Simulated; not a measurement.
# Bi2Pt4Si6, r2SCAN: a self-consistent calculation at fixed positions

Program: an electronic-structure code (development build), plane waves with its own PAW datasets. The cell is a known structure type with other elements put in, at an estimated volume. It was generated, and needn't be a real material.

## Input

Lengths are in Å, energies in eV and positions fractional. Keys for the starting density, mixing and convergence are left out.

```yaml
crystal:
  lattice:
    - [3.665001, 0.0, 0.0]
    - [0.0, 9.62549, 0.0]
    - [0.0, 0.0, 5.76673]
  atoms:
    - { symbol: Bi, position: [0.0, 0.60503, 0.0003] }
    - { symbol: Bi, position: [0.0, 0.39497, 0.5003] }
    - { symbol: Pt, position: [0.5, 0.03196, 0.0] }
    - { symbol: Pt, position: [0.5, 0.96804, 0.5] }
    - { symbol: Pt, position: [0.0, 0.28522, 0.003] }
    - { symbol: Pt, position: [0.0, 0.71478, 0.503] }
    - { symbol: Si, position: [0.5, 0.2218, 0.6822] }
    - { symbol: Si, position: [0.5, 0.7782, 0.1822] }
    - { symbol: Si, position: [0.5, 0.4328, 0.1676] }
    - { symbol: Si, position: [0.5, 0.5672, 0.6676] }
    - { symbol: Si, position: [0.0, 0.131, 0.3482] }
    - { symbol: Si, position: [0.0, 0.869, 0.8482] }
kpoints:
  mp_grid: { grid: [5, 2, 3], shift: [0.5, 0.5, 0.5] }
magnetization:
  spin_polarized: false
scf:
  occupations: { method: fermi_dirac, width: 0.0182 }
  lower_state_search: "off"
hamiltonian:
  pseudopotentials: { kind: paw }
  xc: r2scan
basis:
  ecutwfc: 500
```

## Result

- Free energy: -78799.4308 eV per cell, -6566.6192 eV per atom (its zero depends on the PAW datasets)
- Energy extrapolated to zero smearing: -78799.4259 eV per cell
- Valence electrons: 126
- k-points at the start of the run: 6
- Spin: not polarised

Electrons near each atom are the smooth valence density's integral over a sphere (radii in Å: Bi 1.40, Pt 1.40, Si 1.40). The spheres may overlap, only waves up to 11 Å⁻¹ are summed, and the values aren't ionic charges.

| Atom | Electrons |
|---|---|
| Bi 1 | 13.19 |
| Bi 2 | 13.19 |
| Pt 3 | 16.99 |
| Pt 4 | 16.99 |
| Pt 5 | 17.18 |
| Pt 6 | 17.18 |
| Si 7 | 3.41 |
| Si 8 | 3.41 |
| Si 9 | 3.64 |
| Si 10 | 3.64 |
| Si 11 | 3.36 |
| Si 12 | 3.36 |

Long-wave Fourier components of the smooth valence density, as its integral over the cell times exp(-iG·r), in electrons:

| h k l | d, Å | Re | Im |
|---|---|---|---|
| 0 1 0 | 9.626 | 3.60 | 0.00 |
| 0 1 1 | 4.947 | -0.78 | -17.6 |
| 0 1 -1 | 4.947 | 0.78 | -17.6 |
| 0 2 0 | 4.813 | 4.48 | 0.00 |
| 0 2 1 | 3.695 | 0.76 | -13.8 |
| 0 2 -1 | 3.695 | -0.76 | -13.8 |
| 1 0 0 | 3.665 | 15.6 | 0.00 |
| 1 1 0 | 3.425 | -39.1 | 0.00 |
| 1 -1 0 | 3.425 | -39.1 | 0.00 |
| 0 3 0 | 3.208 | 36.1 | 0.00 |
| 1 1 1 | 2.945 | -2.60 | -6.71 |
| 1 1 -1 | 2.945 | 2.60 | -6.71 |
| 1 -1 1 | 2.945 | 2.60 | 6.71 |
| 1 -1 -1 | 2.945 | -2.60 | 6.71 |

This state isn't known to be the ground state.
